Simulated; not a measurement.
# TmAg4In8, PBE: a self-consistent calculation at fixed positions

Program: an electronic-structure code (development build), plane waves with its own PAW datasets. The cell is a known structure type with other elements put in, then strained and with its atoms displaced. It was generated, and needn't be a real material.

## Input

Lengths are in Å, energies in eV and positions fractional. Keys for the starting density, mixing and convergence are left out.

```yaml
crystal:
  lattice:
    - [-0.021774, 0.035318, 5.613166]
    - [4.775665, -4.828817, 2.757955]
    - [4.842714, 4.874093, -2.795046]
  atoms:
    - { symbol: Tm, position: [0.00097, 0.993804, 0.988061] }
    - { symbol: Ag, position: [0.567316, 0.962715, 0.539789] }
    - { symbol: Ag, position: [0.475277, 0.484549, 0.003378] }
    - { symbol: Ag, position: [0.00222, 0.996879, 0.506775] }
    - { symbol: Ag, position: [0.013291, 0.499322, 0.981781] }
    - { symbol: In, position: [0.969299, 0.340574, 0.330221] }
    - { symbol: In, position: [0.325155, 0.660748, 0.331903] }
    - { symbol: In, position: [0.995406, 0.624116, 0.663276] }
    - { symbol: In, position: [0.71186, 0.352485, 0.661836] }
    - { symbol: In, position: [0.502887, 0.813422, 0.815661] }
    - { symbol: In, position: [0.292112, 0.202253, 0.801226] }
    - { symbol: In, position: [0.479454, 0.243045, 0.219849] }
    - { symbol: In, position: [0.738113, 0.768994, 0.232018] }
kpoints:
  mp_grid: { grid: [4, 3, 3], shift: [0.5, 0.5, 0.5] }
magnetization:
  spin_polarized: false
scf:
  occupations: { method: fermi_dirac }
  lower_state_search: "off"
hamiltonian:
  pseudopotentials: { kind: paw }
  xc: pbe
basis:
  ecutwfc: 420
```

## Result

- Free energy: -88054.5813 eV per cell, -6773.4293 eV per atom (its zero depends on the PAW datasets)
- Energy extrapolated to zero smearing: -88054.3611 eV per cell
- Valence electrons: 203
- k-points at the start of the run: 18
- Spin: not polarised

Electrons near each atom are the smooth valence density's integral over a sphere (radii in Å: Tm 1.40, Ag 1.40, In 1.40). The spheres may overlap, only waves up to 11 Å⁻¹ are summed, and the values aren't ionic charges.

| Atom | Electrons |
|---|---|
| Tm 1 | 20.86 |
| Ag 2 | 18.24 |
| Ag 3 | 18.37 |
| Ag 4 | 18.23 |
| Ag 5 | 18.43 |
| In 6 | 11.54 |
| In 7 | 11.56 |
| In 8 | 11.62 |
| In 9 | 11.57 |
| In 10 | 11.66 |
| In 11 | 11.74 |
| In 12 | 11.66 |
| In 13 | 11.61 |

Long-wave Fourier components of the smooth valence density, as its integral over the cell times exp(-iG·r), in electrons:

| h k l | d, Å | Re | Im |
|---|---|---|---|
| 0 0 1 | 6.875 | 9.84 | 6.52 |
| 0 1 0 | 6.811 | 2.97 | 1.93 |
| 1 0 0 | 4.889 | 10.2 | 4.72 |
| 0 1 -1 | 4.869 | -29.1 | -11.9 |
| 1 0 -1 | 4.864 | 2.29 | -15.5 |
| 1 1 -1 | 4.837 | -0.81 | 13.1 |
| 1 1 0 | 4.831 | 1.15 | 4.17 |
| 0 1 1 | 4.809 | -28.0 | 3.09 |
| 1 0 1 | 3.456 | 5.41 | -10.8 |
| 1 -1 0 | 3.452 | 11.5 | 6.52 |
| 0 0 2 | 3.438 | 24.8 | 2.93 |
| 1 -1 -1 | 3.432 | 15.8 | 2.34 |
| 1 1 -2 | 3.431 | 15.6 | 5.28 |
| 1 0 -2 | 3.430 | 7.83 | -5.01 |

This state isn't known to be the ground state.
